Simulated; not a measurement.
# Ag2K2F8, r2SCAN: a self-consistent calculation at fixed positions

Program: an electronic-structure code (development build), plane waves with its own PAW datasets. The cell is strained, with displaced atoms. It was generated, and needn't be a real material.

## Input

Lengths are in Å, energies in eV and positions fractional. Keys for the starting density, mixing and convergence are left out.

```yaml
crystal:
  lattice:
    - [0.056895, 5.702313, 0.010408]
    - [5.938818, 0.056895, 0.01662]
    - [2.981437, 2.869321, -5.553764]
  atoms:
    - { symbol: Ag, position: [0.486305, 0.985071, 0.021667] }
    - { symbol: Ag, position: [0.976672, 0.486859, 0.052222] }
    - { symbol: K, position: [0.227171, 0.206925, 0.492603] }
    - { symbol: K, position: [0.756835, 0.773573, 0.458794] }
    - { symbol: F, position: [0.80133, 0.29666, 0.736992] }
    - { symbol: F, position: [0.285469, 0.460617, 0.742884] }
    - { symbol: F, position: [0.459715, 0.005226, 0.759598] }
    - { symbol: F, position: [0.920921, 0.789414, 0.791524] }
    - { symbol: F, position: [0.733975, 0.561347, 0.203146] }
    - { symbol: F, position: [0.207083, 0.711871, 0.267441] }
    - { symbol: F, position: [0.065256, 0.232789, 0.183839] }
    - { symbol: F, position: [0.524445, 0.033646, 0.226324] }
kpoints:
  mp_grid: { grid: [4, 4, 3], shift: [0.0, 0.0, 0.5] }
magnetization:
  spin_polarized: false
scf:
  occupations: { method: fermi_dirac, width: 0.0194 }
  lower_state_search: "off"
hamiltonian:
  pseudopotentials: { kind: paw }
  xc: r2scan
basis:
  ecutwfc: 500
```

## Result

- Free energy: -24762.2637 eV per cell, -2063.5220 eV per atom (its zero depends on the PAW datasets)
- Energy extrapolated to zero smearing: -24762.2637 eV per cell
- Valence electrons: 112
- k-points at the start of the run: 26
- Spin: not polarised

Electrons near each atom are the smooth valence density's integral over a sphere (radii in Å: Ag 1.40, K 1.40, F 0.96). The spheres may overlap, only waves up to 11 Å⁻¹ are summed, and the values aren't ionic charges.

| Atom | Electrons |
|---|---|
| Ag 1 | 19.33 |
| Ag 2 | 20.69 |
| K 3 | 7.89 |
| K 4 | 7.87 |
| F 5 | 6.64 |
| F 6 | 6.65 |
| F 7 | 6.76 |
| F 8 | 6.69 |
| F 9 | 7.16 |
| F 10 | 6.73 |
| F 11 | 7.06 |
| F 12 | 6.94 |

Long-wave Fourier components of the smooth valence density, as the integral over the cell of the density times exp(-iG·r), in electrons:

| h k l | d, Å | Re | Im |
|---|---|---|---|
| 0 0 1 | 5.567 | 23.4 | -8.55 |
| 0 1 0 | 5.252 | 2.26 | -0.41 |
| 0 1 1 | 5.227 | 3.33 | 2.44 |
| 1 0 0 | 5.082 | 1.87 | 0.82 |
| 1 0 1 | 5.067 | -0.65 | -0.18 |
| 1 1 1 | 4.153 | -34.3 | 2.51 |
| 1 -1 0 | 4.073 | -28.3 | -2.16 |
| 1 1 0 | 3.340 | -42.6 | -5.87 |
| 1 1 2 | 3.318 | -39.9 | 2.33 |
| 1 -1 1 | 3.289 | -34.0 | 4.25 |
| 1 -1 -1 | 3.285 | -32.9 | -7.22 |
| 0 1 -1 | 3.155 | -4.60 | -2.56 |
| 0 1 2 | 3.139 | -6.08 | 7.30 |
| 1 0 -1 | 3.116 | 0.88 | 5.40 |

This state isn't known to be the ground state.
